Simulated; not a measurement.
# CsHgBr3, PBEsol: a self-consistent calculation at fixed positions

Program: an electronic-structure code (development build), plane waves with its own PAW datasets. The cell is a known structure type with other elements put in, then strained and with its atoms displaced. It was generated, and needn't be a real material.

## Input

Lengths are in Å, energies in eV and positions fractional. Keys for the starting density, mixing and convergence are left out.

```yaml
crystal:
  lattice:
    - [5.42144, -0.000331, -0.105007]
    - [-0.000331, 5.436427, -0.008413]
    - [-0.105007, -0.008413, 5.377545]
  atoms:
    - { symbol: Cs, position: [0.014526, 0.018098, 0.015019] }
    - { symbol: Hg, position: [0.50925, 0.482667, 0.477291] }
    - { symbol: Br, position: [0.999241, 0.473178, 0.506488] }
    - { symbol: Br, position: [0.508353, 0.993532, 0.474413] }
    - { symbol: Br, position: [0.480729, 0.478232, 0.01316] }
kpoints:
  mp_grid: { grid: [4, 4, 4], shift: [0.0, 0.5, 0.0] }
magnetization:
  spin_polarized: false
scf:
  occupations: { method: fermi_dirac }
  lower_state_search: "off"
hamiltonian:
  pseudopotentials: { kind: paw }
  xc: pbesol
basis:
  ecutwfc: 420
```

## Result

- Free energy: -27468.0064 eV per cell, -5493.6013 eV per atom (its zero depends on the PAW datasets)
- Energy extrapolated to zero smearing: -27467.9982 eV per cell
- Valence electrons: 50
- k-points at the start of the run: 32
- Spin: not polarised

Electrons near each atom are the smooth valence density's integral over a sphere (radii in Å: Cs 1.40, Hg 1.40, Br 1.40). The spheres may overlap, only waves up to 11 Å⁻¹ are summed, and the values aren't ionic charges.

| Atom | Electrons |
|---|---|
| Cs 1 | 6.68 |
| Hg 2 | 18.59 |
| Br 3 | 6.09 |
| Br 4 | 6.10 |
| Br 5 | 6.13 |

Long-wave Fourier components of the smooth valence density, as its integral over the cell times exp(-iG·r), in electrons:

| h k l | d, Å | Re | Im |
|---|---|---|---|
| 0 1 0 | 5.436 | -16.0 | -3.97 |
| 1 0 0 | 5.418 | -16.1 | 0.08 |
| 0 0 1 | 5.375 | -15.9 | -4.07 |
| 1 0 -1 | 3.892 | 14.8 | -4.86 |
| 1 -1 0 | 3.838 | 14.8 | -1.35 |
| 1 1 0 | 3.837 | 14.8 | 0.21 |
| 0 1 -1 | 3.828 | 15.0 | -0.14 |
| 0 1 1 | 3.816 | 14.4 | 2.21 |
| 1 0 1 | 3.744 | 14.6 | 0.85 |
| 1 1 -1 | 3.168 | -0.51 | 2.02 |
| 1 -1 -1 | 3.162 | 0.20 | 3.39 |
| 1 -1 1 | 3.087 | -0.66 | -0.62 |
| 1 1 1 | 3.080 | -0.60 | -2.01 |
| 0 2 0 | 2.718 | 20.2 | 3.50 |

This state isn't known to be the ground state.
